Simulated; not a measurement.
# C2O4, a composed functional +U: a self-consistent calculation at fixed positions

Program: an electronic-structure code (development build), plane waves with its own PAW datasets. The cell is strained, with displaced atoms. It was generated, and needn't be a real material.

## Input

Lengths are in Å, energies in eV and positions fractional. Keys for the starting density, mixing and convergence are left out.

```yaml
crystal:
  lattice:
    - [-0.019996, 3.483053, 0.006956]
    - [3.49928, -0.019996, 0.000929]
    - [1.738868, 1.725733, -2.906412]
  atoms:
    - { symbol: C, position: [0.017549, 0.014888, 0.989184] }
    - { symbol: C, position: [0.761003, 0.258039, 0.510184] }
    - { symbol: O, position: [0.372067, 0.35506, 0.768161] }
    - { symbol: O, position: [0.667112, 0.128968, 0.271525] }
    - { symbol: O, position: [0.848026, 0.922251, 0.752481] }
    - { symbol: O, position: [0.096499, 0.645172, 0.232552] }
kpoints:
  mp_grid: { grid: [6, 6, 6], shift: [0.5, 0.0, 0.0] }
magnetization:
  spin_polarized: false
scf:
  occupations: { method: fermi_dirac }
  lower_state_search: "off"
hamiltonian:
  pseudopotentials: { kind: paw }
  xc: { exchange: r2scan, correlation: pbesol }
  hubbard:
    projectors: all-electron-ortho-atomic
    sites: [{ species: C, l: p, u_eff: 1.79 }]
basis:
  ecutwfc: 500
```

## Result

- Free energy: -2775.3147 eV per cell, -462.5524 eV per atom (its zero depends on the PAW datasets)
- Energy extrapolated to zero smearing: -2775.3147 eV per cell
- Valence electrons: 32
- k-points at the start of the run: 108
- Spin: not polarised

Electrons near each atom are the smooth valence density's integral over a sphere (radii in Å: C 1.06, O 0.95). The spheres may overlap, only waves up to 11 Å⁻¹ are summed, and the values aren't ionic charges.

| Atom | Electrons |
|---|---|
| C 1 | 5.84 |
| C 2 | 6.21 |
| O 3 | 6.20 |
| O 4 | 6.23 |
| O 5 | 6.29 |
| O 6 | 6.27 |

Eigenvalues of the Hubbard occupation matrices (for one spin):

- C 1 2p: 0.39 0.39 0.40
- C 2 2p: 0.39 0.39 0.40

Long-wave Fourier components of the smooth valence density, as its integral over the cell times exp(-iG·r), in electrons:

| h k l | d, Å | Re | Im |
|---|---|---|---|
| 0 1 0 | 3.000 | 3.35 | -3.21 |
| 0 1 1 | 2.998 | 2.83 | 3.15 |
| 1 0 0 | 2.994 | 2.91 | 3.40 |
| 1 0 1 | 2.983 | 2.86 | -4.97 |
| 0 0 1 | 2.910 | 0.44 | 0.23 |
| 1 -1 0 | 2.483 | -0.19 | 1.09 |
| 1 1 1 | 2.454 | -0.34 | -0.48 |
| 1 -1 -1 | 1.891 | 3.64 | -11.2 |
| 1 -1 1 | 1.887 | 1.19 | 10.6 |
| 1 1 0 | 1.879 | 2.59 | 11.0 |
| 1 1 2 | 1.873 | 0.49 | -11.1 |
| 0 2 1 | 1.750 | -7.99 | 1.74 |
| 2 0 1 | 1.741 | -7.55 | -0.52 |
| 1 0 -1 | 1.698 | 0.40 | -0.40 |

This state isn't known to be the ground state.
